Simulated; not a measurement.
# O4Hf2V, LDA with spin-orbit coupling: a self-consistent calculation at fixed positions

Program: an electronic-structure code (development build), plane waves with its own PAW datasets. The cell is a known structure type with other elements put in, at an estimated volume. It was generated, and needn't be a real material.

## Input

Lengths are in Å, energies in eV and positions fractional. Keys for the starting density, mixing and convergence are left out.

```yaml
crystal:
  lattice:
    - [0.0, 3.65882224, 0.0]
    - [3.65882224, 0.0, 0.0]
    - [1.82941112, 1.82941112, -5.91181089]
  atoms:
    - { symbol: O, position: [0.172, 0.172, 0.656] }
    - { symbol: O, position: [0.828, 0.828, 0.344] }
    - { symbol: Hf, position: [0.3524, 0.3524, 0.2952] }
    - { symbol: Hf, position: [0.6476, 0.6476, 0.7048] }
    - { symbol: V, position: [0.0, 0.0, 0.0], spin: 2, spin_axis: [0.28349, 0.28349, -0.91611] }
    - { symbol: O, position: [0.5, 0.0, 0.0] }
    - { symbol: O, position: [0.0, 0.5, 0.0] }
kpoints:
  mp_grid: { grid: [5, 5, 3], shift: [0.0, 0.0, 0.5] }
magnetization:
  noncollinear: true
  spin_orbit: true
scf:
  occupations: { method: cold, width: 0.1164 }
hamiltonian:
  pseudopotentials: { kind: paw_fr }
  xc: lda
total_charge: 2
basis:
  ecutwfc: 420
```

## Result

- Free energy: -36112.4902 eV per cell, -5158.9272 eV per atom (its zero depends on the PAW datasets)
- Energy extrapolated to zero smearing: -36112.4908 eV per cell
- Valence electrons: 87
- k-points at the start of the run: 24
- Spin: spinor wavefunctions
- Total spin moment of the cell: about (0.0, 0.0, -0.5) μB

Electrons near each atom are the smooth valence density's integral over a sphere (radii in Å: O 0.95, Hf 1.40, V 1.40). The spheres may overlap, only waves up to 11 Å⁻¹ are summed, and the values aren't ionic charges. The spin moments are the program's own, under a smooth weight round each atom that overlaps its neighbours', so an atom can show some of a neighbour's spin and they needn't add up to the total.

| Atom | Electrons | Spin moment (x, y, z), μB |
|---|---|---|
| O 1 | 5.55 | 0.00, 0.00, -0.03 |
| O 2 | 5.55 | 0.00, 0.00, -0.03 |
| Hf 3 | 23.45 | 0.00, 0.00, -0.01 |
| Hf 4 | 23.45 | 0.00, 0.00, -0.01 |
| V 5 | 14.02 | -0.01, -0.01, -0.34 |
| O 6 | 5.74 | 0.00, 0.00, -0.06 |
| O 7 | 5.74 | 0.00, 0.00, -0.06 |

Long-wave Fourier components of the smooth valence density, as its integral over the cell times exp(-iG·r), in electrons:

| h k l | d, Å | Re | Im |
|---|---|---|---|
| 0 0 1 | 5.912 | 3.43 | 0.00 |
| 0 1 0 | 3.495 | -8.92 | 0.00 |
| 0 1 1 | 3.495 | -8.92 | 0.00 |
| 1 0 0 | 3.495 | -8.92 | 0.00 |
| 1 0 1 | 3.495 | -8.92 | 0.00 |
| 0 0 2 | 2.956 | -15.1 | 0.00 |
| 0 1 2 | 2.682 | 29.4 | 0.00 |
| 0 1 -1 | 2.682 | 29.4 | 0.00 |
| 1 0 2 | 2.682 | 29.4 | 0.00 |
| 1 0 -1 | 2.682 | 29.4 | 0.00 |
| 1 1 1 | 2.587 | 38.4 | 0.00 |
| 1 -1 0 | 2.587 | 38.4 | 0.00 |
| 1 1 0 | 2.370 | -12.7 | 0.00 |
| 1 1 2 | 2.370 | -12.7 | 0.00 |

This state isn't known to be the ground state.
